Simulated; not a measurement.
# Re2Ru2Sm, PBE +U: a self-consistent calculation at fixed positions

Program: an electronic-structure code (development build), plane waves with its own PAW datasets. The cell is a known structure type with other elements put in, at an estimated volume. It was generated, and needn't be a real material.

## Input

Lengths are in Å, energies in eV and positions fractional. Keys for the starting density, mixing and convergence are left out.

```yaml
crystal:
  lattice:
    - [0.0, 4.17663504, 0.0]
    - [4.17663504, 0.0, 0.0]
    - [2.08831752, 2.08831752, -4.90500339]
  atoms:
    - { symbol: Re, position: [0.3664, 0.3664, 0.2672], spin: 2.0 }
    - { symbol: Re, position: [0.6336, 0.6336, 0.7328], spin: 2.0 }
    - { symbol: Ru, position: [0.75, 0.25, 0.5], spin: 2.0 }
    - { symbol: Ru, position: [0.25, 0.75, 0.5], spin: 2.0 }
    - { symbol: Sm, position: [0.0, 0.0, 0.0], spin: 5.0 }
kpoints:
  mp_grid: { grid: [5, 5, 4], shift: [0.5, 0.5, 0.5] }
magnetization:
  spin_polarized: true
scf:
  occupations: { method: fermi_dirac }
hamiltonian:
  pseudopotentials: { kind: paw }
  xc: pbe
  hubbard:
    projectors: all-electron-ortho-atomic
    sites:
      - { species: Re, l: d, u_eff: 2.29 }
      - { species: Ru, l: d, u_eff: 1.6 }
      - { species: Sm, l: f, u_eff: 3.1 }
basis:
  ecutwfc: 420
```

## Result

- Free energy: -41726.6595 eV per cell, -8345.3319 eV per atom (its zero depends on the PAW datasets)
- Energy extrapolated to zero smearing: -41726.5611 eV per cell
- Valence electrons: 78
- k-points at the start of the run: 50 (the crystal's symmetry wasn't imposed)
- Spin: collinear
- Total spin moment of the cell: about 5.4 μB

Electrons near each atom are the smooth valence density's integral over a sphere (radii in Å: Re 1.40, Ru 1.40, Sm 1.40). The spheres may overlap, only waves up to 11 Å⁻¹ are summed, and the values aren't ionic charges. The spin moments are the program's own, from other spheres that don't overlap.

| Atom | Electrons | Spin moment, μB |
|---|---|---|
| Re 1 | 14.23 | -0.05 |
| Re 2 | 14.23 | -0.05 |
| Ru 3 | 15.89 | -0.02 |
| Ru 4 | 15.89 | -0.02 |
| Sm 5 | 13.80 | 5.45 |

Long-wave Fourier components of the smooth valence density, as its integral over the cell times exp(-iG·r), in electrons:

| h k l | d, Å | Re | Im |
|---|---|---|---|
| 0 0 1 | 4.905 | -16.3 | 0.00 |
| 0 1 0 | 3.843 | -3.04 | 0.00 |
| 0 1 1 | 3.843 | -3.04 | 0.00 |
| 1 0 0 | 3.843 | -3.04 | 0.00 |
| 1 0 1 | 3.843 | -3.04 | 0.00 |
| 1 1 1 | 2.953 | 5.67 | 0.00 |
| 1 -1 0 | 2.953 | 5.67 | 0.00 |
| 0 1 2 | 2.575 | 18.5 | 0.00 |
| 0 1 -1 | 2.575 | 18.5 | 0.00 |
| 1 0 2 | 2.575 | 18.5 | 0.00 |
| 1 0 -1 | 2.575 | 18.5 | 0.00 |
| 1 1 0 | 2.530 | 21.9 | 0.00 |
| 1 1 2 | 2.530 | 21.9 | 0.00 |
| 1 -1 1 | 2.530 | 21.9 | 0.00 |

This state isn't known to be the ground state. An open f shell has many self-consistent states, and a run often ends in a higher one.
